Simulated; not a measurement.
# BiF, r2SCAN: a self-consistent calculation at fixed positions

Program: an electronic-structure code (development build), plane waves with its own PAW datasets. The cell is a known structure type with other elements put in, at an estimated volume. It was generated, and needn't be a real material.

## Input

Lengths are in Å, energies in eV and positions fractional. Keys for the starting density, mixing and convergence are left out.

```yaml
crystal:
  lattice:
    - [0.0, 3.788956, 0.0]
    - [3.788956, 0.0, 0.0]
    - [1.894478, 1.894478, -3.072059]
  atoms:
    - { symbol: Bi, position: [0.0, 0.0, 0.0] }
    - { symbol: F, position: [0.5, 0.5, 0.0] }
kpoints:
  mp_grid: { grid: [6, 6, 6], shift: [0.0, 0.0, 0.0] }
magnetization:
  spin_polarized: false
scf:
  occupations: { method: fermi_dirac }
  lower_state_search: "off"
hamiltonian:
  pseudopotentials: { kind: paw }
  xc: r2scan
basis:
  ecutwfc: 500
```

## Result

- Free energy: -13219.6926 eV per cell, -6609.8463 eV per atom (its zero depends on the PAW datasets)
- Energy extrapolated to zero smearing: -13219.6769 eV per cell
- Valence electrons: 22
- k-points at the start of the run: 30
- Spin: not polarised

Electrons near each atom are the smooth valence density's integral over a sphere (radii in Å: Bi 1.40, F 0.96). The spheres may overlap, only waves up to 11 Å⁻¹ are summed, and the values aren't ionic charges.

| Atom | Electrons |
|---|---|
| Bi 1 | 12.52 |
| F 2 | 6.66 |

Long-wave Fourier components of the smooth valence density, as its integral over the cell times exp(-iG·r), in electrons:

| h k l | d, Å | Re | Im |
|---|---|---|---|
| 0 1 0 | 3.225 | 2.71 | 0.00 |
| 0 1 1 | 3.225 | 2.71 | 0.00 |
| 1 0 0 | 3.225 | 2.71 | 0.00 |
| 1 0 1 | 3.225 | 2.71 | 0.00 |
| 0 0 1 | 3.072 | 13.4 | 0.00 |
| 1 1 1 | 2.679 | 12.1 | 0.00 |
| 1 -1 0 | 2.679 | 12.1 | 0.00 |
| 1 1 0 | 2.019 | 8.54 | 0.00 |
| 1 1 2 | 2.019 | 8.54 | 0.00 |
| 1 -1 1 | 2.019 | 8.54 | 0.00 |
| 1 -1 -1 | 2.019 | 8.54 | 0.00 |
| 0 2 1 | 1.895 | 7.77 | 0.00 |
| 2 0 1 | 1.895 | 7.77 | 0.00 |
| 0 1 2 | 1.802 | 0.09 | 0.00 |

This state isn't known to be the ground state.
